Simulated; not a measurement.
# Cl2H2Ca2, PBE: a self-consistent calculation at fixed positions

Program: an electronic-structure code (development build), plane waves with its own PAW datasets. The cell matches entry 1534948 of the Crystallography Open Database, at 0.983 times its volume per atom.

## Input

Lengths are in Å, energies in eV and positions fractional. Keys for the starting density, mixing and convergence are left out.

```yaml
crystal:
  lattice:
    - [3.822499, 0.0, 0.0]
    - [0.0, 3.822499, 0.0]
    - [0.0, 0.0, 6.798758]
  atoms:
    - { symbol: Cl, position: [0.25, 0.25, 0.6495] }
    - { symbol: Cl, position: [0.75, 0.75, 0.3505] }
    - { symbol: H, position: [0.75, 0.25, 0.0] }
    - { symbol: H, position: [0.25, 0.75, 0.0] }
    - { symbol: Ca, position: [0.25, 0.25, 0.1949] }
    - { symbol: Ca, position: [0.75, 0.75, 0.8051] }
kpoints:
  mp_grid: { grid: [5, 5, 3], shift: [0.0, 0.0, 0.5] }
magnetization:
  spin_polarized: false
scf:
  occupations: { method: fermi_dirac }
  lower_state_search: "off"
hamiltonian:
  pseudopotentials: { kind: paw }
  xc: pbe
basis:
  ecutwfc: 420
```

## Result

- Free energy: -5833.4877 eV per cell, -972.2479 eV per atom (its zero depends on the PAW datasets)
- Energy extrapolated to zero smearing: -5833.4877 eV per cell
- Valence electrons: 36
- k-points at the start of the run: 12
- Spin: not polarised

Electrons near each atom are the smooth valence density's integral over a sphere (radii in Å: Cl 1.28, H 0.66, Ca 1.40). The spheres may overlap, only waves up to 11 Å⁻¹ are summed, and the values aren't ionic charges.

| Atom | Electrons |
|---|---|
| Cl 1 | 6.26 |
| Cl 2 | 6.26 |
| H 3 | 0.67 |
| H 4 | 0.67 |
| Ca 5 | 8.42 |
| Ca 6 | 8.42 |

Long-wave Fourier components of the smooth valence density, as its integral over the cell times exp(-iG·r), in electrons:

| h k l | d, Å | Re | Im |
|---|---|---|---|
| 0 0 1 | 6.799 | 0.58 | 0.00 |
| 0 0 2 | 3.399 | -10.2 | 0.00 |
| 0 1 1 | 3.332 | -4.87 | 0.00 |
| 0 1 -1 | 3.332 | 4.87 | 0.00 |
| 1 0 1 | 3.332 | -4.87 | 0.00 |
| 1 0 -1 | 3.332 | 4.87 | 0.00 |
| 1 1 0 | 2.703 | -14.7 | 0.00 |
| 1 -1 0 | 2.703 | 14.7 | 0.00 |
| 0 1 2 | 2.540 | -11.2 | 0.00 |
| 0 1 -2 | 2.540 | 11.2 | 0.00 |
| 1 0 2 | 2.540 | -11.2 | 0.00 |
| 1 0 -2 | 2.540 | 11.2 | 0.00 |
| 1 1 1 | 2.512 | 1.22 | 0.00 |
| 1 1 -1 | 2.512 | 1.22 | 0.00 |

This state isn't known to be the ground state.
